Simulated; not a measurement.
# BaAlAsH, PBE: a self-consistent calculation at fixed positions

Program: an electronic-structure code (development build), plane waves with its own PAW datasets. The cell is a known structure type with other elements put in, then strained and with its atoms displaced. It was generated, and needn't be a real material.

## Input

Lengths are in Å, energies in eV and positions fractional. Keys for the starting density, mixing and convergence are left out.

```yaml
crystal:
  lattice:
    - [2.20124, 4.030806, -0.010357]
    - [-2.140855, 3.995943, 0.064525]
    - [-0.089897, 0.037545, 5.418336]
  atoms:
    - { symbol: Ba, position: [0.982756, 0.016164, 0.019237] }
    - { symbol: Al, position: [0.690616, 0.646246, 0.5296] }
    - { symbol: As, position: [0.419714, 0.316226, 0.471656] }
    - { symbol: H, position: [0.683009, 0.690296, 0.880005] }
kpoints:
  mp_grid: { grid: [5, 5, 4], shift: [0.0, 0.0, 0.0] }
magnetization:
  spin_polarized: false
scf:
  occupations: { method: fermi_dirac }
  lower_state_search: "off"
hamiltonian:
  pseudopotentials: { kind: paw }
  xc: pbe
basis:
  ecutwfc: 420
```

## Result

- Free energy: -11361.1935 eV per cell, -2840.2984 eV per atom (its zero depends on the PAW datasets)
- Energy extrapolated to zero smearing: -11361.1732 eV per cell
- Valence electrons: 29
- k-points at the start of the run: 51
- Spin: not polarised

Electrons near each atom are the smooth valence density's integral over a sphere (radii in Å: Ba 1.40, Al 1.40, As 1.40, H 0.66). The spheres may overlap, only waves up to 11 Å⁻¹ are summed, and the values aren't ionic charges.

| Atom | Electrons |
|---|---|
| Ba 1 | 7.36 |
| Al 2 | 2.01 |
| As 3 | 14.08 |
| H 4 | 0.64 |

Long-wave Fourier components of the smooth valence density, as its integral over the cell times exp(-iG·r), in electrons:

| h k l | d, Å | Re | Im |
|---|---|---|---|
| 0 0 1 | 5.416 | -7.28 | -2.21 |
| 1 1 0 | 4.013 | 2.98 | 10.2 |
| 1 0 0 | 3.843 | -5.99 | -3.29 |
| 0 1 0 | 3.792 | -0.78 | -9.47 |
| 1 1 1 | 3.246 | 7.05 | -11.0 |
| 1 1 -1 | 3.203 | 2.25 | -9.47 |
| 1 0 -1 | 3.169 | 14.1 | 4.44 |
| 0 1 1 | 3.161 | 5.68 | 9.17 |
| 1 0 1 | 3.100 | 11.0 | 6.25 |
| 0 1 -1 | 3.055 | 9.85 | 8.89 |
| 0 0 2 | 2.708 | 11.6 | 3.21 |
| 2 1 0 | 2.294 | 6.85 | -6.76 |
| 1 2 0 | 2.261 | 9.75 | -2.96 |
| 1 1 2 | 2.259 | -1.35 | 6.34 |

This state isn't known to be the ground state.
